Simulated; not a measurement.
# YBaCo2S5, r2SCAN: a self-consistent calculation at fixed positions

Program: an electronic-structure code (development build), plane waves with its own PAW datasets. The cell is a known structure type with other elements put in, at an estimated volume. It was generated, and needn't be a real material.

## Input

Lengths are in Å, energies in eV and positions fractional. Keys for the starting density, mixing and convergence are left out.

```yaml
crystal:
  lattice:
    - [4.568418, 0.0, 0.0]
    - [0.0, 4.545351, 0.0]
    - [0.0, 0.0, 8.786766]
  atoms:
    - { symbol: "Y", position: [0.0, 0.0, 0.5] }
    - { symbol: Ba, position: [0.0, 0.0, 0.0] }
    - { symbol: Co, position: [0.5, 0.5, 0.26399] }
    - { symbol: Co, position: [0.5, 0.5, 0.73601] }
    - { symbol: S, position: [0.5, 0.5, 0.0] }
    - { symbol: S, position: [0.5, 0.0, 0.3137] }
    - { symbol: S, position: [0.5, 0.0, 0.6863] }
    - { symbol: S, position: [0.0, 0.5, 0.3127] }
    - { symbol: S, position: [0.0, 0.5, 0.6873] }
kpoints:
  mp_grid: { grid: [4, 4, 2], shift: [0.0, 0.5, 0.5] }
magnetization:
  spin_polarized: false
scf:
  occupations: { method: methfessel_paxton, width: 0.1414 }
  lower_state_search: "off"
hamiltonian:
  pseudopotentials: { kind: paw }
  xc: r2scan
basis:
  ecutwfc: 500
```

## Result

- Free energy: -24627.1987 eV per cell, -2736.3554 eV per atom (its zero depends on the PAW datasets)
- Energy extrapolated to zero smearing: -24627.1977 eV per cell
- Valence electrons: 85
- k-points at the start of the run: 6
- Spin: not polarised

Electrons near each atom are the smooth valence density's integral over a sphere (radii in Å: Y 1.40, Ba 1.40, Co 1.39, S 1.32). The spheres may overlap, only waves up to 11 Å⁻¹ are summed, and the values aren't ionic charges.

| Atom | Electrons |
|---|---|
| Y 1 | 8.81 |
| Ba 2 | 7.30 |
| Co 3 | 16.72 |
| Co 4 | 16.72 |
| S 5 | 5.38 |
| S 6 | 5.46 |
| S 7 | 5.46 |
| S 8 | 5.44 |
| S 9 | 5.44 |

Long-wave Fourier components of the smooth valence density, as its integral over the cell times exp(-iG·r), in electrons:

| h k l | d, Å | Re | Im |
|---|---|---|---|
| 0 0 1 | 8.787 | -7.09 | 0.00 |
| 1 0 0 | 4.568 | -20.2 | 0.00 |
| 0 1 0 | 4.545 | -20.1 | 0.00 |
| 0 0 2 | 4.393 | -23.0 | 0.00 |
| 1 0 1 | 4.053 | -3.15 | 0.00 |
| 1 0 -1 | 4.053 | -3.15 | 0.00 |
| 0 1 1 | 4.037 | -3.23 | 0.00 |
| 0 1 -1 | 4.037 | -3.23 | 0.00 |
| 1 1 0 | 3.222 | 26.4 | 0.00 |
| 1 -1 0 | 3.222 | 26.4 | 0.00 |
| 1 0 2 | 3.167 | 31.6 | 0.00 |
| 1 0 -2 | 3.167 | 31.6 | 0.00 |
| 0 1 2 | 3.159 | 31.7 | 0.00 |
| 0 1 -2 | 3.159 | 31.7 | 0.00 |

This state isn't known to be the ground state.
